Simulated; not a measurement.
# Mg2C2O6, PBEsol: a self-consistent calculation at fixed positions

Program: an electronic-structure code (development build), plane waves with its own PAW datasets. The cell matches entry 9000974 of the Crystallography Open Database, at 1.045 times its volume per atom.

## Input

Lengths are in Å, energies in eV and positions fractional. Keys for the starting density, mixing and convergence are left out.

```yaml
crystal:
  lattice:
    - [2.3573225, 1.36099604, 5.12088992]
    - [-2.3573225, 1.36099604, 5.12088992]
    - [0.0, -2.72200222, 5.12088992]
  atoms:
    - { symbol: Mg, position: [0.0, 0.0, 0.0] }
    - { symbol: Mg, position: [0.5, 0.5, 0.5] }
    - { symbol: C, position: [0.25, 0.25, 0.25] }
    - { symbol: C, position: [0.75, 0.75, 0.75] }
    - { symbol: O, position: [0.5267, 0.9733, 0.25] }
    - { symbol: O, position: [0.25, 0.5267, 0.9733] }
    - { symbol: O, position: [0.9733, 0.25, 0.5267] }
    - { symbol: O, position: [0.4733, 0.0267, 0.75] }
    - { symbol: O, position: [0.75, 0.4733, 0.0267] }
    - { symbol: O, position: [0.0267, 0.75, 0.4733] }
kpoints:
  mp_grid: { grid: [5, 5, 5], shift: [0.5, 0.5, 0.5] }
magnetization:
  spin_polarized: false
scf:
  occupations: { method: fermi_dirac }
  lower_state_search: "off"
hamiltonian:
  pseudopotentials: { kind: paw }
  xc: pbesol
basis:
  ecutwfc: 420
```

## Result

- Free energy: -7688.2459 eV per cell, -768.8246 eV per atom (its zero depends on the PAW datasets)
- Energy extrapolated to zero smearing: -7688.2459 eV per cell
- Valence electrons: 64
- k-points at the start of the run: 19
- Spin: not polarised

Electrons near each atom are the smooth valence density's integral over a sphere (radii in Å: Mg 1.40, C 1.06, O 0.95). The spheres may overlap, only waves up to 11 Å⁻¹ are summed, and the values aren't ionic charges.

| Atom | Electrons |
|---|---|
| Mg 1 | 9.31 |
| Mg 2 | 9.31 |
| C 3 | 5.75 |
| C 4 | 5.75 |
| O 5 | 5.95 |
| O 6 | 5.95 |
| O 7 | 5.95 |
| O 8 | 5.95 |
| O 9 | 5.95 |
| O 10 | 5.95 |

Long-wave Fourier components of the smooth valence density, as its integral over the cell times exp(-iG·r), in electrons:

| h k l | d, Å | Re | Im |
|---|---|---|---|
| 0 1 1 | 3.605 | 3.92 | 0.00 |
| 1 1 0 | 3.605 | 3.92 | 0.00 |
| 1 0 1 | 3.605 | 3.92 | 0.00 |
| 1 2 1 | 2.797 | 23.0 | 0.00 |
| 1 1 2 | 2.797 | 23.0 | 0.00 |
| 2 1 1 | 2.797 | 23.0 | 0.00 |
| 2 2 2 | 2.560 | -14.1 | 0.00 |
| 0 1 -1 | 2.357 | 6.07 | 0.00 |
| 1 -1 0 | 2.357 | 6.07 | 0.00 |
| 1 0 -1 | 2.357 | 6.07 | 0.00 |
| 0 2 1 | 2.141 | 15.2 | 0.00 |
| 1 2 0 | 2.141 | -15.2 | 0.00 |
| 0 1 2 | 2.141 | -15.2 | 0.00 |
| 1 0 2 | 2.141 | 15.2 | 0.00 |

This state isn't known to be the ground state.
